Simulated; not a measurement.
# Pt2F7, a composed functional: a self-consistent calculation at fixed positions

Program: an electronic-structure code (development build), plane waves with its own PAW datasets. The cell is a crystal's, with a point defect. It was generated, and needn't be a real material.

## Input

Lengths are in Å, energies in eV and positions fractional. Keys for the starting density, mixing and convergence are left out.

```yaml
crystal:
  lattice:
    - [0.056367, 4.649649, 2.999258]
    - [-0.154731, -4.675801, 3.041763]
    - [4.858842, 0.122103, -3.103083]
  atoms:
    - { symbol: Pt, position: [0.000812, 0.982652, 0.981128] }
    - { symbol: Pt, position: [0.755457, 0.248491, 0.498566] }
    - { symbol: F, position: [0.296834, 0.045978, 0.333793] }
    - { symbol: F, position: [0.714336, 0.969324, 0.685871] }
    - { symbol: F, position: [0.703421, 0.910314, 0.192649] }
    - { symbol: F, position: [0.736321, 0.499298, 0.800095] }
    - { symbol: F, position: [0.131769, 0.413815, 0.663212] }
    - { symbol: F, position: [0.215181, 0.456599, 0.188682] }
    - { symbol: F, position: [0.288379, 0.01886, 0.809006] }
kpoints:
  mp_grid: { grid: [4, 4, 4], shift: [0.0, 0.0, 0.0] }
magnetization:
  spin_polarized: false
scf:
  occupations: { method: tetrahedron }
  lower_state_search: "off"
hamiltonian:
  pseudopotentials: { kind: paw }
  xc: { exchange: { pbe: 0.18, rpbe: 0.82 }, correlation: lyp }
basis:
  ecutwfc: 420
```

## Result

- Free energy: -30707.2911 eV per cell, -3411.9212 eV per atom (its zero depends on the PAW datasets)
- Valence electrons: 85
- k-points at the start of the run: 36
- Spin: not polarised

Electrons near each atom are the smooth valence density's integral over a sphere (radii in Å: Pt 1.40, F 0.96). The spheres may overlap, only waves up to 11 Å⁻¹ are summed, and the values aren't ionic charges.

| Atom | Electrons |
|---|---|
| Pt 1 | 16.75 |
| Pt 2 | 17.71 |
| F 3 | 6.68 |
| F 4 | 6.68 |
| F 5 | 6.66 |
| F 6 | 6.71 |
| F 7 | 6.86 |
| F 8 | 6.56 |
| F 9 | 6.57 |

Long-wave Fourier components of the smooth valence density, as its integral over the cell times exp(-iG·r), in electrons:

| h k l | d, Å | Re | Im |
|---|---|---|---|
| 0 0 1 | 4.804 | -0.20 | 7.43 |
| 1 -1 0 | 4.659 | 0.16 | 5.07 |
| 0 1 -1 | 4.596 | 8.71 | 19.6 |
| 1 0 -1 | 4.476 | 18.5 | -15.3 |
| 1 0 0 | 4.464 | 12.7 | 8.96 |
| 0 1 0 | 4.400 | 19.5 | -15.1 |
| 1 -1 1 | 3.422 | 30.9 | -5.41 |
| 1 -1 -1 | 3.272 | 17.5 | -2.19 |
| 1 1 -1 | 3.019 | -5.78 | -1.73 |
| 0 1 -2 | 2.777 | 5.49 | -16.1 |
| 1 0 -2 | 2.709 | 6.70 | 11.9 |
| 1 -2 1 | 2.703 | 4.22 | 6.36 |
| 1 0 1 | 2.700 | 2.18 | -4.50 |
| 2 -1 0 | 2.664 | 2.06 | -3.02 |

This state isn't known to be the ground state.
